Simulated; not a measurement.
# F6PdZn, BLYP: a self-consistent calculation at fixed positions

Program: an electronic-structure code (development build), plane waves with its own PAW datasets. The cell matches entry 1537400 of the Crystallography Open Database, at 1.000 times its volume per atom.

## Input

Lengths are in Å, energies in eV and positions fractional. Keys for the starting density, mixing and convergence are left out.

```yaml
crystal:
  lattice:
    - [2.47455, 4.286041, 0.0]
    - [-2.47455, 4.286041, 0.0]
    - [0.0, -2.857361, 4.562501]
  atoms:
    - { symbol: F, position: [0.244, 0.624, 0.775] }
    - { symbol: F, position: [0.907, 0.244, 0.775] }
    - { symbol: F, position: [0.624, 0.907, 0.775] }
    - { symbol: F, position: [0.756, 0.376, 0.225] }
    - { symbol: F, position: [0.093, 0.756, 0.225] }
    - { symbol: F, position: [0.376, 0.093, 0.225] }
    - { symbol: Pd, position: [0.0, 0.0, 0.0] }
    - { symbol: Zn, position: [0.5, 0.5, 0.5] }
kpoints:
  mp_grid: { grid: [5, 5, 4], shift: [0.5, 0.5, 0.5] }
magnetization:
  spin_polarized: false
scf:
  occupations: { method: fermi_dirac }
  lower_state_search: "off"
hamiltonian:
  pseudopotentials: { kind: paw }
  xc: blyp
basis:
  ecutwfc: 420
```

## Result

- Free energy: -15177.1887 eV per cell, -1897.1486 eV per atom (its zero depends on the PAW datasets)
- Energy extrapolated to zero smearing: -15177.1887 eV per cell
- Valence electrons: 72
- k-points at the start of the run: 50
- Spin: not polarised

Electrons near each atom are the smooth valence density's integral over a sphere (radii in Å: F 0.96, Pd 1.40, Zn 1.40). The spheres may overlap, only waves up to 11 Å⁻¹ are summed, and the values aren't ionic charges.

| Atom | Electrons |
|---|---|
| F 1 | 6.75 |
| F 2 | 6.75 |
| F 3 | 6.75 |
| F 4 | 6.75 |
| F 5 | 6.75 |
| F 6 | 6.75 |
| Pd 7 | 18.81 |
| Zn 8 | 11.28 |

Long-wave Fourier components of the smooth valence density, as its integral over the cell times exp(-iG·r), in electrons:

| h k l | d, Å | Re | Im |
|---|---|---|---|
| 0 0 1 | 4.562 | 10.4 | 0.00 |
| 1 0 0 | 4.090 | 6.08 | 0.00 |
| 1 1 -1 | 4.090 | 6.08 | 0.00 |
| 0 1 0 | 4.090 | 6.08 | 0.00 |
| 1 0 -1 | 3.632 | 25.0 | 0.00 |
| 0 1 -1 | 3.632 | 25.0 | 0.00 |
| 1 1 0 | 3.632 | 25.0 | 0.00 |
| 1 1 -2 | 2.674 | 15.8 | 0.00 |
| 1 0 1 | 2.674 | 15.8 | 0.00 |
| 0 1 1 | 2.674 | 15.8 | 0.00 |
| 2 1 -1 | 2.474 | 3.09 | 0.00 |
| 1 2 -1 | 2.474 | 3.09 | 0.00 |
| 1 -1 0 | 2.474 | 3.09 | 0.00 |
| 1 0 -2 | 2.307 | 0.96 | 0.00 |

This state isn't known to be the ground state.
